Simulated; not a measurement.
# GeAg2S4Ba, LDA with spin-orbit coupling: a self-consistent calculation at fixed positions

Program: an electronic-structure code (development build), plane waves with its own PAW datasets. The cell is strained, with displaced atoms. It was generated, and needn't be a real material.

## Input

Lengths are in Å, energies in eV and positions fractional. Keys for the starting density, mixing and convergence are left out.

```yaml
crystal:
  lattice:
    - [-3.371335, 3.40087, 3.912953]
    - [3.398743, -3.373191, 3.912723]
    - [3.395044, 3.3969, -3.88938]
  atoms:
    - { symbol: Ge, position: [0.512612, 0.516105, 0.052567] }
    - { symbol: Ag, position: [0.75917, 0.301987, 0.538835] }
    - { symbol: Ag, position: [0.226555, 0.746514, 0.490923] }
    - { symbol: S, position: [0.547284, 0.53546, 0.4213] }
    - { symbol: S, position: [0.466376, 0.822735, 0.026997] }
    - { symbol: S, position: [0.125616, 0.133309, 0.574336] }
    - { symbol: S, position: [0.822527, 0.451736, 0.970865] }
    - { symbol: Ba, position: [0.002499, 0.984789, 0.014675] }
kpoints:
  mp_grid: { grid: [4, 4, 4], shift: [0.0, 0.0, 0.5] }
magnetization:
  noncollinear: true
  spin_orbit: true
scf:
  occupations: { method: fermi_dirac }
hamiltonian:
  pseudopotentials: { kind: paw_fr }
  xc: lda
basis:
  ecutwfc: 420
```

## Result

- Free energy: -28403.8380 eV per cell, -3550.4797 eV per atom (its zero depends on the PAW datasets)
- Energy extrapolated to zero smearing: -28403.8375 eV per cell
- Valence electrons: 86
- k-points at the start of the run: 32
- Spin: spinor wavefunctions, with every site's spin moment under 0.01 μB

Electrons near each atom are the smooth valence density's integral over a sphere (radii in Å: Ge 1.40, Ag 1.40, S 1.32, Ba 1.40). The spheres may overlap, only waves up to 11 Å⁻¹ are summed, and the values aren't ionic charges.

| Atom | Electrons |
|---|---|
| Ge 1 | 13.48 |
| Ag 2 | 18.26 |
| Ag 3 | 17.99 |
| S 4 | 5.52 |
| S 5 | 5.49 |
| S 6 | 5.26 |
| S 7 | 5.47 |
| Ba 8 | 7.36 |

Long-wave Fourier components of the smooth valence density, as the integral over the cell of the density times exp(-iG·r), in electrons:

| h k l | d, Å | Re | Im |
|---|---|---|---|
| 1 0 0 | 5.150 | -5.56 | 2.19 |
| 0 1 0 | 5.148 | -14.6 | 3.06 |
| 0 1 -1 | 5.114 | -8.51 | 0.99 |
| 1 0 -1 | 5.113 | -6.14 | -2.00 |
| 0 0 1 | 4.822 | -13.4 | -1.47 |
| 1 -1 0 | 4.789 | -10.4 | -6.52 |
| 1 1 -1 | 3.913 | -18.4 | 2.20 |
| 1 -1 1 | 3.399 | 31.9 | -0.95 |
| 1 -1 -1 | 3.397 | 29.0 | 11.5 |
| 1 1 0 | 3.053 | 38.6 | -13.4 |
| 2 0 -1 | 3.030 | 36.5 | 15.1 |
| 0 2 -1 | 3.030 | 35.1 | 4.46 |
| 1 1 -2 | 3.024 | 38.3 | -1.98 |
| 1 0 1 | 2.849 | -11.7 | 8.72 |

This state isn't known to be the ground state.
